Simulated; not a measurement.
# HgLi, RPBE: a self-consistent calculation at fixed positions

Program: an electronic-structure code (development build), plane waves with its own PAW datasets. The cell is a known structure type with other elements put in, then strained and with its atoms displaced. It was generated, and needn't be a real material.

## Input

Lengths are in Å, energies in eV and positions fractional. Keys for the starting density, mixing and convergence are left out.

```yaml
crystal:
  lattice:
    - [2.370673, 1.371676, 1.932326]
    - [-2.388482, 1.380547, 1.947664]
    - [-0.001222, -2.802931, 1.97538]
  atoms:
    - { symbol: Hg, position: [0.012768, 0.995228, 0.994424] }
    - { symbol: Li, position: [0.489236, 0.524234, 0.510718] }
kpoints:
  mp_grid: { grid: [5, 5, 5], shift: [0.0, 0.5, 0.5] }
magnetization:
  spin_polarized: false
scf:
  occupations: { method: fermi_dirac }
  lower_state_search: "off"
hamiltonian:
  pseudopotentials: { kind: paw }
  xc: rpbe
basis:
  ecutwfc: 420
```

## Result

- Free energy: -14034.2074 eV per cell, -7017.1037 eV per atom (its zero depends on the PAW datasets)
- Energy extrapolated to zero smearing: -14034.2016 eV per cell
- Valence electrons: 23
- k-points at the start of the run: 63
- Spin: not polarised

Electrons near each atom are the smooth valence density's integral over a sphere (radii in Å: Hg 1.40, Li 1.40). The spheres may overlap, only waves up to 11 Å⁻¹ are summed, and the values aren't ionic charges.

| Atom | Electrons |
|---|---|
| Hg 1 | 18.56 |
| Li 2 | 2.64 |

Long-wave Fourier components of the smooth valence density, as its integral over the cell times exp(-iG·r), in electrons:

| h k l | d, Å | Re | Im |
|---|---|---|---|
| 0 0 1 | 3.429 | 11.9 | 0.62 |
| 0 1 0 | 3.377 | 11.7 | 0.72 |
| 1 0 0 | 3.352 | 11.6 | -1.23 |
| 0 1 -1 | 2.408 | 11.6 | -0.19 |
| 0 1 1 | 2.404 | 11.5 | 0.30 |
| 1 0 -1 | 2.400 | 11.5 | -0.93 |
| 1 0 1 | 2.394 | 11.5 | -0.45 |
| 1 -1 0 | 2.380 | 11.4 | -0.74 |
| 1 1 0 | 2.378 | 11.4 | -0.63 |
| 1 1 -1 | 1.957 | 5.98 | -0.61 |
| 1 -1 -1 | 1.956 | 5.98 | -1.50 |
| 1 -1 1 | 1.954 | 5.98 | -0.79 |
| 1 1 1 | 1.952 | 5.99 | 0.11 |
| 0 0 2 | 1.714 | 7.22 | 0.23 |

This state isn't known to be the ground state.
